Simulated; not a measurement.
# ZnPr, r2SCAN +U: a self-consistent calculation at fixed positions

Program: an electronic-structure code (development build), plane waves with its own PAW datasets. The cell matches entry 1538771 of the Crystallography Open Database, at 1.048 times its volume per atom.

## Input

Lengths are in Å, energies in eV and positions fractional. Keys for the starting density, mixing and convergence are left out.

```yaml
crystal:
  lattice:
    - [3.74264401, 0.0, 0.0]
    - [0.0, 3.74264401, 0.0]
    - [0.0, 0.0, 3.74264401]
  atoms:
    - { symbol: Zn, position: [0.5, 0.5, 0.5] }
    - { symbol: Pr, position: [0.0, 0.0, 0.0] }
kpoints:
  mp_grid: { grid: [5, 5, 5], shift: [0.5, 0.5, 0.5] }
magnetization:
  spin_polarized: false
scf:
  occupations: { method: gaussian, width: 0.023 }
hamiltonian:
  pseudopotentials: { kind: paw }
  xc: r2scan
  hubbard:
    projectors: all-electron-ortho-atomic
    sites: [{ species: Pr, l: f, u_eff: 3.06 }]
basis:
  ecutwfc: 500
```

## Result

- Free energy: -10272.6757 eV per cell, -5136.3379 eV per atom (its zero depends on the PAW datasets)
- Energy extrapolated to zero smearing: -10272.6752 eV per cell
- Valence electrons: 25
- k-points at the start of the run: 63 (the crystal's symmetry wasn't imposed)
- Spin: not polarised

Electrons near each atom are the smooth valence density's integral over a sphere (radii in Å: Zn 1.40, Pr 1.40). The spheres may overlap, only waves up to 11 Å⁻¹ are summed, and the values aren't ionic charges.

| Atom | Electrons |
|---|---|
| Zn 1 | 11.20 |
| Pr 2 | 10.37 |

Eigenvalues of the Hubbard occupation matrices (for one spin):

- Pr 2 4f: 0.00 0.00 0.01 0.01 0.02 0.02 0.99

Long-wave Fourier components of the smooth valence density, as its integral over the cell times exp(-iG·r), in electrons:

| h k l | d, Å | Re | Im |
|---|---|---|---|
| 0 0 1 | 3.743 | -2.24 | 0.00 |
| 0 1 0 | 3.743 | -2.24 | 0.00 |
| 1 0 0 | 3.743 | -2.24 | 0.00 |
| 0 1 1 | 2.646 | 12.4 | 0.00 |
| 0 1 -1 | 2.646 | 12.3 | 0.00 |
| 1 0 1 | 2.646 | 12.3 | 0.00 |
| 1 0 -1 | 2.646 | 12.4 | 0.00 |
| 1 1 0 | 2.646 | 12.4 | 0.00 |
| 1 -1 0 | 2.646 | 12.3 | 0.00 |
| 1 1 1 | 2.161 | -3.66 | 0.00 |
| 1 1 -1 | 2.161 | -3.66 | 0.00 |
| 1 -1 1 | 2.161 | -3.61 | 0.00 |
| 1 -1 -1 | 2.161 | -3.66 | 0.00 |
| 0 0 2 | 1.871 | 8.01 | 0.00 |

This state isn't known to be the ground state.
